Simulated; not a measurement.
# SnPd2Sc, a composed functional: a self-consistent calculation at fixed positions

Program: an electronic-structure code (development build), plane waves with its own PAW datasets. The cell is strained, with displaced atoms. It was generated, and needn't be a real material.

## Input

Lengths are in Å, energies in eV and positions fractional. Keys for the starting density, mixing and convergence are left out.

```yaml
crystal:
  lattice:
    - [-0.010648, 3.270678, 3.169303]
    - [3.272645, -0.012355, 3.171011]
    - [3.291718, 3.291459, -0.031429]
  atoms:
    - { symbol: Sn, position: [0.501631, 0.49954, 0.489625] }
    - { symbol: Pd, position: [0.245836, 0.230786, 0.265996], spin: 1.0 }
    - { symbol: Pd, position: [0.750137, 0.755925, 0.725889], spin: 1.0 }
    - { symbol: Sc, position: [0.983398, 0.001016, 0.010425] }
kpoints:
  mp_grid: { grid: [3, 3, 3], shift: [0, 0, 0] }
magnetization:
  spin_polarized: true
scf:
  occupations: { method: fermi_dirac, width: 0.0899 }
hamiltonian:
  pseudopotentials: { kind: paw }
  xc: { exchange: pbesol, correlation: pbesol, exx: { coeff: 0.203 } }
basis:
  ecutwfc: 420
```

## Result

The hybrid ran on the mesh above. Its free energy and density were then corrected to a 5×5×5 mesh, by adding the change that a PBEsol run showed between the two meshes.

- Free energy: -21937.7239 eV per cell, -5484.4310 eV per atom (its zero depends on the PAW datasets)
- Valence electrons: 61
- k-points at the start of the run: 14
- Spin: collinear
- Total spin moment of the cell: about 0.1 μB

Electrons near each atom are the smooth valence density's integral over a sphere (radii in Å: Sn 1.40, Pd 1.40, Sc 1.40). The spheres may overlap, only waves up to 11 Å⁻¹ are summed, and the values aren't ionic charges. The spin moments are the program's own, from other spheres that don't overlap.

| Atom | Electrons | Spin moment, μB |
|---|---|---|
| Sn 1 | 12.40 | 0.01 |
| Pd 2 | 17.46 | 0.01 |
| Pd 3 | 17.46 | 0.01 |
| Sc 4 | 9.55 | 0.04 |

Long-wave Fourier components of the smooth valence density, as the integral over the cell of the density times exp(-iG·r), in electrons:

| h k l | d, Å | Re | Im |
|---|---|---|---|
| 0 0 1 | 3.783 | -5.70 | -1.21 |
| 0 1 0 | 3.754 | -0.10 | 0.01 |
| 1 0 0 | 3.751 | -1.93 | 0.88 |
| 1 1 1 | 3.734 | -1.33 | -0.25 |
| 0 1 1 | 3.287 | -9.45 | -1.58 |
| 1 0 1 | 3.287 | -9.34 | -0.20 |
| 1 1 0 | 3.186 | -9.25 | -0.75 |
| 1 1 2 | 2.327 | 28.9 | 2.50 |
| 1 -1 0 | 2.321 | 29.1 | -0.08 |
| 0 1 -1 | 2.299 | 28.5 | 0.18 |
| 1 0 -1 | 2.298 | 28.6 | 0.11 |
| 1 2 1 | 2.277 | 28.4 | 2.64 |
| 2 1 1 | 2.276 | 28.3 | 2.56 |
| 1 0 2 | 1.985 | 2.29 | -0.50 |

This state isn't known to be the ground state. The atoms' spin moments are those before the correction to the finer mesh.
